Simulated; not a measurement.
# KBr, a composed functional: a self-consistent calculation at fixed positions

Program: an electronic-structure code (development build), plane waves with its own PAW datasets. The cell is a known structure type with other elements put in, at an estimated volume. It was generated, and needn't be a real material.

## Input

Lengths are in Å, energies in eV and positions fractional. Keys for the starting density, mixing and convergence are left out.

```yaml
crystal:
  lattice:
    - [0.0, 3.265676, 3.265676]
    - [3.265676, 0.0, 3.265676]
    - [3.265676, 3.265676, 0.0]
  atoms:
    - { symbol: K, position: [0.0, 0.0, 0.0] }
    - { symbol: Br, position: [0.5, 0.5, 0.5] }
kpoints:
  mp_grid: { grid: [5, 5, 5], shift: [0.0, 0.0, 0.0] }
magnetization:
  spin_polarized: false
scf:
  occupations: { method: fermi_dirac }
  lower_state_search: "off"
hamiltonian:
  pseudopotentials: { kind: paw }
  xc: { exchange: pbe, correlation: pbe }
basis:
  ecutwfc: 420
```

## Result

- Free energy: -4324.4828 eV per cell, -2162.2414 eV per atom (its zero depends on the PAW datasets)
- Energy extrapolated to zero smearing: -4324.4828 eV per cell
- Valence electrons: 16
- k-points at the start of the run: 10
- Spin: not polarised

Electrons near each atom are the smooth valence density's integral over a sphere (radii in Å: K 1.40, Br 1.40). The spheres may overlap, only waves up to 11 Å⁻¹ are summed, and the values aren't ionic charges.

| Atom | Electrons |
|---|---|
| K 1 | 7.84 |
| Br 2 | 6.11 |

Long-wave Fourier components of the smooth valence density, as its integral over the cell times exp(-iG·r), in electrons:

| h k l | d, Å | Re | Im |
|---|---|---|---|
| 0 0 1 | 3.771 | 1.90 | 0.00 |
| 0 1 0 | 3.771 | 1.90 | 0.00 |
| 1 0 0 | 3.771 | 1.90 | 0.00 |
| 1 1 1 | 3.771 | 1.90 | 0.00 |
| 0 1 1 | 3.266 | 8.80 | 0.00 |
| 1 0 1 | 3.266 | 8.80 | 0.00 |
| 1 1 0 | 3.266 | 8.80 | 0.00 |
| 0 1 -1 | 2.309 | 5.17 | 0.00 |
| 1 0 -1 | 2.309 | 5.17 | 0.00 |
| 1 1 2 | 2.309 | 5.17 | 0.00 |
| 1 -1 0 | 2.309 | 5.17 | 0.00 |
| 1 2 1 | 2.309 | 5.17 | 0.00 |
| 2 1 1 | 2.309 | 5.17 | 0.00 |
| 0 1 2 | 1.969 | 2.21 | 0.00 |

This state isn't known to be the ground state.
